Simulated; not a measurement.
# Tl12As4S12, PBE: a self-consistent calculation at fixed positions

Program: an electronic-structure code (development build), plane waves with its own PAW datasets. The cell is strained, with displaced atoms. It was generated, and needn't be a real material.

## Input

Lengths are in Å, energies in eV and positions fractional. Keys for the starting density, mixing and convergence are left out.

```yaml
crystal:
  lattice:
    - [4.49459, 5.950827, 0.000168]
    - [-6.185125, 8.189581, -5.512458]
    - [1.111023, 1.471791, 11.025953]
  atoms:
    - { symbol: Tl, position: [0.682, 0.002557, 0.323483] }
    - { symbol: Tl, position: [0.182327, 0.029468, 0.807339] }
    - { symbol: Tl, position: [0.945083, 0.51711, 0.554625] }
    - { symbol: Tl, position: [0.464237, 0.506475, 0.055451] }
    - { symbol: Tl, position: [0.20919, 0.188022, 0.587282] }
    - { symbol: Tl, position: [0.693764, 0.202968, 0.113017] }
    - { symbol: Tl, position: [0.456793, 0.686365, 0.84919] }
    - { symbol: Tl, position: [0.959815, 0.674039, 0.339317] }
    - { symbol: Tl, position: [0.645981, 0.312774, 0.656215] }
    - { symbol: Tl, position: [0.124844, 0.324874, 0.148005] }
    - { symbol: Tl, position: [0.898193, 0.820256, 0.917668] }
    - { symbol: Tl, position: [0.41188, 0.791329, 0.379512] }
    - { symbol: As, position: [0.208626, 0.993126, 0.202502] }
    - { symbol: As, position: [0.710852, 0.001338, 0.725555] }
    - { symbol: As, position: [0.958106, 0.520334, 0.99482] }
    - { symbol: As, position: [0.485443, 0.509304, 0.48823] }
    - { symbol: S, position: [0.398833, 0.00593, 0.047676] }
    - { symbol: S, position: [0.883479, 0.014738, 0.543398] }
    - { symbol: S, position: [0.154471, 0.501011, 0.780052] }
    - { symbol: S, position: [0.669875, 0.500783, 0.30788] }
    - { symbol: S, position: [0.920431, 0.208713, 0.353898] }
    - { symbol: S, position: [0.442977, 0.16809, 0.795853] }
    - { symbol: S, position: [0.664863, 0.699228, 0.069126] }
    - { symbol: S, position: [0.18317, 0.671199, 0.560679] }
    - { symbol: S, position: [0.376525, 0.314381, 0.400574] }
    - { symbol: S, position: [0.90105, 0.301017, 0.857168] }
    - { symbol: S, position: [0.094295, 0.825159, 0.154995] }
    - { symbol: S, position: [0.644797, 0.803528, 0.600762] }
kpoints:
  mp_grid: { grid: [3, 2, 2], shift: [0.5, 0.5, 0.0] }
magnetization:
  spin_polarized: false
scf:
  occupations: { method: cold, width: 0.1216 }
  lower_state_search: "off"
hamiltonian:
  pseudopotentials: { kind: paw }
  xc: pbe
basis:
  ecutwfc: 420
```

## Result

- Free energy: -167585.2716 eV per cell, -5985.1883 eV per atom (its zero depends on the PAW datasets)
- Energy extrapolated to zero smearing: -167585.2716 eV per cell
- Valence electrons: 288
- k-points at the start of the run: 6
- Spin: not polarised

Electrons near each atom are the smooth valence density's integral over a sphere (radii in Å: Tl 1.40, As 1.40, S 1.32). The spheres may overlap, only waves up to 11 Å⁻¹ are summed, and the values aren't ionic charges.

| Atom | Electrons |
|---|---|
| Tl 1 | 11.15 |
| Tl 2 | 11.16 |
| Tl 3 | 11.18 |
| Tl 4 | 11.13 |
| Tl 5 | 11.14 |
| Tl 6 | 11.12 |
| Tl 7 | 11.13 |
| Tl 8 | 11.15 |
| Tl 9 | 11.14 |
| Tl 10 | 11.11 |
| Tl 11 | 11.12 |
| Tl 12 | 11.13 |
| As 13 | 14.18 |
| As 14 | 14.15 |
| As 15 | 13.77 |
| As 16 | 14.04 |
| S 17 | 5.33 |
| S 18 | 5.22 |
| S 19 | 5.11 |
| S 20 | 5.31 |
| S 21 | 5.11 |
| S 22 | 5.36 |
| S 23 | 5.21 |
| S 24 | 5.24 |
| S 25 | 5.13 |
| S 26 | 5.13 |
| S 27 | 5.28 |
| S 28 | 5.21 |

Long-wave Fourier components of the smooth valence density, as its integral over the cell times exp(-iG·r), in electrons:

| h k l | d, Å | Re | Im |
|---|---|---|---|
| 0 1 0 | 9.872 | -3.76 | 1.36 |
| 0 0 1 | 9.627 | -2.93 | -3.04 |
| 0 1 -1 | 9.626 | -3.22 | 0.90 |
| 1 1 0 | 6.893 | -1.93 | -2.66 |
| 1 0 0 | 6.892 | -0.08 | 6.48 |
| 1 0 1 | 6.646 | 4.87 | -6.36 |
| 1 1 -1 | 5.700 | 3.98 | -3.73 |
| 0 1 1 | 5.651 | 9.29 | 6.10 |
| 0 2 -1 | 5.651 | -5.60 | 2.53 |
| 1 1 1 | 5.513 | -15.7 | -12.8 |
| 0 1 -2 | 5.513 | -17.6 | 10.1 |
| 1 -1 1 | 5.513 | -14.6 | -5.45 |
| 1 0 -1 | 4.936 | 21.4 | 0.28 |
| 1 2 -1 | 4.936 | 20.2 | 11.6 |

This state isn't known to be the ground state.
